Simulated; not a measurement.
# O4K2F2S2, PBE: a self-consistent calculation at fixed positions

Program: an electronic-structure code (development build), plane waves with its own PAW datasets. The cell is strained, with displaced atoms. It was generated, and needn't be a real material.

## Input

Lengths are in Å, energies in eV and positions fractional. Keys for the starting density, mixing and convergence are left out.

```yaml
crystal:
  lattice:
    - [6.598678, 0.074497, -0.022814]
    - [0.060597, 5.490947, 0.045062]
    - [-1.359022, 0.020125, 4.389816]
  atoms:
    - { symbol: O, position: [0.674028, 0.015613, 0.324243], spin: 0.1 }
    - { symbol: O, position: [0.316188, 0.53625, 0.65381], spin: 0.1 }
    - { symbol: O, position: [0.314333, 0.977742, 0.668203], spin: 0.1 }
    - { symbol: O, position: [0.691287, 0.459324, 0.290948], spin: 0.1 }
    - { symbol: K, position: [0.274947, 0.25536, 0.132733], spin: 0.1 }
    - { symbol: K, position: [0.719133, 0.740074, 0.868241], spin: 0.1 }
    - { symbol: F, position: [0.87608, 0.279018, 0.764362], spin: 0.1 }
    - { symbol: F, position: [0.101119, 0.733571, 0.256067], spin: 0.1 }
    - { symbol: S, position: [0.816039, 0.251137, 0.377598], spin: 0.1 }
    - { symbol: S, position: [0.158389, 0.748662, 0.558794], spin: 0.1 }
kpoints:
  mp_grid: { grid: [3, 4, 4], shift: [0.5, 0.5, 0.5] }
magnetization:
  spin_polarized: true
scf:
  occupations: { method: fermi_dirac, width: 0.0541 }
hamiltonian:
  pseudopotentials: { kind: paw }
  xc: pbe
basis:
  ecutwfc: 420
total_charge: -1.0
```

## Result

- Free energy: -8756.5813 eV per cell, -875.6581 eV per atom (its zero depends on the PAW datasets)
- Energy extrapolated to zero smearing: -8756.5740 eV per cell
- Valence electrons: 69
- k-points at the start of the run: 24
- Spin: collinear, with every site's spin moment under 0.01 μB

Electrons near each atom are the smooth valence density's integral over a sphere (radii in Å: O 0.95, K 1.40, F 0.96, S 1.32). The spheres may overlap, only waves up to 11 Å⁻¹ are summed, and the values aren't ionic charges.

| Atom | Electrons |
|---|---|
| O 1 | 5.80 |
| O 2 | 5.90 |
| O 3 | 5.75 |
| O 4 | 6.11 |
| K 5 | 7.89 |
| K 6 | 7.91 |
| F 7 | 6.79 |
| F 8 | 7.12 |
| S 9 | 8.23 |
| S 10 | 9.39 |

Long-wave Fourier components of the smooth valence density, as its integral over the cell times exp(-iG·r), in electrons:

| h k l | d, Å | Re | Im |
|---|---|---|---|
| 1 0 0 | 6.295 | 2.70 | 1.14 |
| 0 1 0 | 5.489 | -2.25 | -0.14 |
| 0 0 1 | 4.385 | -6.53 | -1.96 |
| 1 0 -1 | 4.242 | -3.97 | 3.29 |
| 1 1 0 | 4.192 | 3.16 | -0.16 |
| 1 -1 0 | 4.085 | -6.65 | -1.32 |
| 0 1 1 | 3.454 | -4.61 | -1.93 |
| 0 1 -1 | 3.399 | 2.27 | -1.72 |
| 1 1 -1 | 3.360 | -22.9 | -2.09 |
| 1 -1 -1 | 3.354 | 21.0 | -0.51 |
| 1 0 1 | 3.179 | 2.98 | 2.10 |
| 2 0 0 | 3.148 | -23.1 | -0.47 |
| 2 0 -1 | 3.021 | 18.2 | 0.44 |
| 1 1 1 | 2.782 | 0.34 | -2.27 |

This state isn't known to be the ground state.
